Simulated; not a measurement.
# Ag2Cr4Pd8, PBE: a self-consistent calculation at fixed positions

Program: an electronic-structure code (development build), plane waves with its own PAW datasets. The cell is a known structure type with other elements put in, at an estimated volume. It was generated, and needn't be a real material.

## Input

Lengths are in Å, energies in eV and positions fractional. Keys for the starting density, mixing and convergence are left out.

```yaml
crystal:
  lattice:
    - [0.0, 4.777762, 4.777762]
    - [4.777762, 0.0, 4.777762]
    - [4.777762, 4.777762, 0.0]
  atoms:
    - { symbol: Ag, position: [0.125, 0.125, 0.125] }
    - { symbol: Ag, position: [0.875, 0.875, 0.875] }
    - { symbol: Cr, position: [0.5, 0.5, 0.5] }
    - { symbol: Cr, position: [0.0, 0.5, 0.5] }
    - { symbol: Cr, position: [0.5, 0.5, 0.0] }
    - { symbol: Cr, position: [0.5, 0.0, 0.5] }
    - { symbol: Pd, position: [0.262, 0.262, 0.262] }
    - { symbol: Pd, position: [0.286, 0.738, 0.738] }
    - { symbol: Pd, position: [0.262, 0.262, 0.714] }
    - { symbol: Pd, position: [0.738, 0.286, 0.738] }
    - { symbol: Pd, position: [0.714, 0.262, 0.262] }
    - { symbol: Pd, position: [0.738, 0.738, 0.738] }
    - { symbol: Pd, position: [0.262, 0.714, 0.262] }
    - { symbol: Pd, position: [0.738, 0.738, 0.286] }
kpoints:
  mp_grid: { grid: [3, 3, 3], shift: [0.0, 0.0, 0.0] }
magnetization:
  spin_polarized: false
scf:
  occupations: { method: fermi_dirac }
  lower_state_search: "off"
hamiltonian:
  pseudopotentials: { kind: paw }
  xc: pbe
basis:
  ecutwfc: 420
```

## Result

- Free energy: -84455.8105 eV per cell, -6032.5579 eV per atom (its zero depends on the PAW datasets)
- Energy extrapolated to zero smearing: -84455.5022 eV per cell
- Valence electrons: 238
- k-points at the start of the run: 4
- Spin: not polarised

Electrons near each atom are the smooth valence density's integral over a sphere (radii in Å: Ag 1.40, Cr 1.40, Pd 1.40). The spheres may overlap, only waves up to 11 Å⁻¹ are summed, and the values aren't ionic charges.

| Atom | Electrons |
|---|---|
| Ag 1 | 18.90 |
| Ag 2 | 18.90 |
| Cr 3 | 14.46 |
| Cr 4 | 14.46 |
| Cr 5 | 14.46 |
| Cr 6 | 14.46 |
| Pd 7 | 17.79 |
| Pd 8 | 17.79 |
| Pd 9 | 17.79 |
| Pd 10 | 17.79 |
| Pd 11 | 17.79 |
| Pd 12 | 17.79 |
| Pd 13 | 17.79 |
| Pd 14 | 17.79 |

Long-wave Fourier components of the smooth valence density, as its integral over the cell times exp(-iG·r), in electrons:

| h k l | d, Å | Re | Im |
|---|---|---|---|
| 0 0 1 | 5.517 | -15.1 | 0.00 |
| 0 1 0 | 5.517 | -15.1 | 0.00 |
| 1 0 0 | 5.517 | -15.1 | 0.00 |
| 1 1 1 | 5.517 | 15.1 | 0.00 |
| 0 1 -1 | 3.378 | 29.5 | 0.00 |
| 1 0 -1 | 3.378 | 29.5 | 0.00 |
| 1 1 2 | 3.378 | -29.5 | 0.00 |
| 1 2 1 | 3.378 | -29.5 | 0.00 |
| 1 -1 0 | 3.378 | 29.5 | 0.00 |
| 2 1 1 | 3.378 | -29.5 | 0.00 |
| 0 1 2 | 2.881 | -32.0 | 0.00 |
| 0 2 1 | 2.881 | -32.0 | 0.00 |
| 1 0 2 | 2.881 | -32.0 | 0.00 |
| 1 1 -1 | 2.881 | 32.0 | 0.00 |

This state isn't known to be the ground state.
